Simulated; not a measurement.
# Cd2Mg2Ba, PBE: a self-consistent calculation at fixed positions

Program: an electronic-structure code (development build), plane waves with its own PAW datasets. The cell is a known structure type with other elements put in, at an estimated volume. It was generated, and needn't be a real material.

## Input

Lengths are in Å, energies in eV and positions fractional. Keys for the starting density, mixing and convergence are left out.

```yaml
crystal:
  lattice:
    - [2.331875, 4.038923, 0.0]
    - [-2.331875, 4.038923, 0.0]
    - [0.0, 0.0, 7.888071]
  atoms:
    - { symbol: Cd, position: [0.3333, 0.3334, 0.2641] }
    - { symbol: Cd, position: [0.6667, 0.6666, 0.7359] }
    - { symbol: Mg, position: [0.3333, 0.3334, 0.6274] }
    - { symbol: Mg, position: [0.6667, 0.6666, 0.3726] }
    - { symbol: Ba, position: [0.0, 0.0, 0.0] }
kpoints:
  mp_grid: { grid: [5, 5, 3], shift: [0.0, 0.0, 0.5] }
magnetization:
  spin_polarized: false
scf:
  occupations: { method: fermi_dirac }
  lower_state_search: "off"
hamiltonian:
  pseudopotentials: { kind: paw }
  xc: pbe
basis:
  ecutwfc: 420
```

## Result

- Free energy: -26306.0842 eV per cell, -5261.2168 eV per atom (its zero depends on the PAW datasets)
- Energy extrapolated to zero smearing: -26306.0279 eV per cell
- Valence electrons: 70
- k-points at the start of the run: 24
- Spin: not polarised

Electrons near each atom are the smooth valence density's integral over a sphere (radii in Å: Cd 1.40, Mg 1.40, Ba 1.40). The spheres may overlap, only waves up to 11 Å⁻¹ are summed, and the values aren't ionic charges.

| Atom | Electrons |
|---|---|
| Cd 1 | 18.84 |
| Cd 2 | 18.84 |
| Mg 3 | 8.91 |
| Mg 4 | 8.91 |
| Ba 5 | 7.38 |

Long-wave Fourier components of the smooth valence density, as its integral over the cell times exp(-iG·r), in electrons:

| h k l | d, Å | Re | Im |
|---|---|---|---|
| 0 0 1 | 7.888 | -8.02 | 0.00 |
| 0 1 0 | 4.039 | -18.6 | 0.00 |
| 1 1 0 | 4.039 | -18.5 | 0.00 |
| 1 0 0 | 4.039 | -18.5 | 0.00 |
| 0 0 2 | 3.944 | -26.2 | 0.00 |
| 0 1 1 | 3.595 | -5.24 | 0.00 |
| 0 1 -1 | 3.595 | 27.4 | 0.00 |
| 1 0 1 | 3.595 | -5.26 | 0.00 |
| 1 0 -1 | 3.595 | 27.4 | 0.00 |
| 1 1 1 | 3.595 | 27.4 | 0.00 |
| 1 1 -1 | 3.595 | -5.26 | 0.00 |
| 0 1 2 | 2.822 | 8.00 | 0.00 |
| 0 1 -2 | 2.822 | 23.9 | 0.00 |
| 1 0 2 | 2.822 | 7.98 | 0.00 |

This state isn't known to be the ground state.
